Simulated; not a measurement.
# Ge4Te2Pt4, r2SCAN: a self-consistent calculation at fixed positions

Program: an electronic-structure code (development build), plane waves with its own PAW datasets. The cell is a known structure type with other elements put in, at an estimated volume. It was generated, and needn't be a real material.

## Input

Lengths are in Å, energies in eV and positions fractional. Keys for the starting density, mixing and convergence are left out.

```yaml
crystal:
  lattice:
    - [4.414481, 0.0, 0.0]
    - [0.0, 4.414481, 0.0]
    - [0.0, 0.0, 10.893446]
  atoms:
    - { symbol: Ge, position: [0.25, 0.25, 0.368] }
    - { symbol: Ge, position: [0.75, 0.75, 0.632] }
    - { symbol: Te, position: [0.25, 0.25, 0.749] }
    - { symbol: Te, position: [0.75, 0.75, 0.251] }
    - { symbol: Pt, position: [0.25, 0.25, 0.108] }
    - { symbol: Pt, position: [0.75, 0.75, 0.892] }
    - { symbol: Ge, position: [0.75, 0.25, 0.0] }
    - { symbol: Ge, position: [0.25, 0.75, 0.0] }
    - { symbol: Pt, position: [0.75, 0.25, 0.5] }
    - { symbol: Pt, position: [0.25, 0.75, 0.5] }
kpoints:
  mp_grid: { grid: [4, 4, 2], shift: [0.5, 0.5, 0.0] }
magnetization:
  spin_polarized: false
scf:
  occupations: { method: fermi_dirac }
  lower_state_search: "off"
hamiltonian:
  pseudopotentials: { kind: paw }
  xc: r2scan
basis:
  ecutwfc: 500
```

## Result

- Free energy: -81347.5587 eV per cell, -8134.7559 eV per atom (its zero depends on the PAW datasets)
- Energy extrapolated to zero smearing: -81347.4031 eV per cell
- Valence electrons: 160
- k-points at the start of the run: 6
- Spin: not polarised

Electrons near each atom are the smooth valence density's integral over a sphere (radii in Å: Ge 1.40, Te 1.40, Pt 1.40). The spheres may overlap, only waves up to 11 Å⁻¹ are summed, and the values aren't ionic charges.

| Atom | Electrons |
|---|---|
| Ge 1 | 12.81 |
| Ge 2 | 12.81 |
| Te 3 | 13.89 |
| Te 4 | 13.89 |
| Pt 5 | 17.09 |
| Pt 6 | 17.09 |
| Ge 7 | 13.08 |
| Ge 8 | 13.08 |
| Pt 9 | 16.90 |
| Pt 10 | 16.90 |

Long-wave Fourier components of the smooth valence density, as its integral over the cell times exp(-iG·r), in electrons:

| h k l | d, Å | Re | Im |
|---|---|---|---|
| 0 0 1 | 10.893 | 0.92 | 0.00 |
| 0 0 2 | 5.447 | 32.8 | 0.00 |
| 0 1 1 | 4.091 | -10.1 | 0.00 |
| 0 1 -1 | 4.091 | 10.1 | 0.00 |
| 1 0 1 | 4.091 | -10.1 | 0.00 |
| 1 0 -1 | 4.091 | 10.1 | 0.00 |
| 0 0 3 | 3.631 | 1.98 | 0.00 |
| 0 1 2 | 3.429 | -3.49 | 0.00 |
| 0 1 -2 | 3.429 | 3.49 | 0.00 |
| 1 0 2 | 3.429 | -3.49 | 0.00 |
| 1 0 -2 | 3.429 | 3.49 | 0.00 |
| 1 1 0 | 3.122 | -19.3 | 0.00 |
| 1 -1 0 | 3.122 | 19.3 | 0.00 |
| 1 1 1 | 3.001 | -6.41 | 0.00 |

This state isn't known to be the ground state.
